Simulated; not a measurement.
# La4O4Te3, r2SCAN: a self-consistent calculation at fixed positions

Program: an electronic-structure code (development build), plane waves with its own PAW datasets. The cell is a known structure type with other elements put in, then strained and with its atoms displaced. It was generated, and needn't be a real material.

## Input

Lengths are in Å, energies in eV and positions fractional. Keys for the starting density, mixing and convergence are left out.

```yaml
crystal:
  lattice:
    - [0.034115, 0.006476, 4.306379]
    - [-0.007981, -9.105361, -0.013565]
    - [6.598097, 0.009385, 2.208227]
  atoms:
    - { symbol: La, position: [0.950265, 0.504263, 0.036611] }
    - { symbol: O, position: [0.428281, 0.537139, 0.224952] }
    - { symbol: Te, position: [0.66791, 0.98109, 0.602571] }
    - { symbol: Te, position: [0.643957, 0.660087, 0.690691] }
    - { symbol: Te, position: [0.673559, 0.350304, 0.695714] }
    - { symbol: La, position: [0.333194, 0.793423, 0.365003] }
    - { symbol: La, position: [0.312842, 0.260487, 0.410363] }
    - { symbol: La, position: [0.988089, 0.01732, 0.998378] }
    - { symbol: O, position: [0.950091, 0.734041, 0.170722] }
    - { symbol: O, position: [0.85906, 0.253642, 0.20675] }
    - { symbol: O, position: [0.438347, 0.001175, 0.195025] }
kpoints:
  mp_grid: { grid: [5, 2, 3], shift: [0.0, 0.5, 0.5] }
magnetization:
  spin_polarized: false
scf:
  occupations: { method: fermi_dirac }
  lower_state_search: "off"
hamiltonian:
  pseudopotentials: { kind: paw }
  xc: r2scan
total_charge: 1
basis:
  ecutwfc: 500
```

## Result

- Free energy: -48345.8223 eV per cell, -4395.0748 eV per atom (its zero depends on the PAW datasets)
- Energy extrapolated to zero smearing: -48345.7463 eV per cell
- Valence electrons: 115
- k-points at the start of the run: 15
- Spin: not polarised

Electrons near each atom are the smooth valence density's integral over a sphere (radii in Å: La 1.40, O 0.95, Te 1.40). The spheres may overlap, only waves up to 11 Å⁻¹ are summed, and the values aren't ionic charges.

| Atom | Electrons |
|---|---|
| La 1 | 8.23 |
| O 2 | 5.62 |
| Te 3 | 14.22 |
| Te 4 | 14.09 |
| Te 5 | 14.27 |
| La 6 | 8.26 |
| La 7 | 8.15 |
| La 8 | 8.05 |
| O 9 | 5.61 |
| O 10 | 5.63 |
| O 11 | 5.69 |

Long-wave Fourier components of the smooth valence density, as its integral over the cell times exp(-iG·r), in electrons:

| h k l | d, Å | Re | Im |
|---|---|---|---|
| 0 1 0 | 9.105 | -0.72 | 2.56 |
| 0 0 1 | 6.580 | -9.97 | 0.06 |
| 0 1 -1 | 5.338 | -6.53 | 5.29 |
| 0 1 1 | 5.329 | -4.44 | -4.17 |
| 0 2 0 | 4.553 | 3.31 | 2.74 |
| 1 0 1 | 4.112 | -4.21 | -15.1 |
| 1 0 0 | 4.073 | -13.4 | 22.7 |
| 1 -1 1 | 3.753 | 0.80 | 1.72 |
| 0 2 -1 | 3.747 | 14.1 | -10.9 |
| 1 1 1 | 3.743 | 8.13 | -1.60 |
| 0 2 1 | 3.741 | 8.40 | -2.64 |
| 1 -1 0 | 3.721 | -2.09 | -0.38 |
| 1 1 0 | 3.715 | 1.95 | -5.72 |
| 0 0 2 | 3.290 | -17.3 | -27.4 |

This state isn't known to be the ground state.
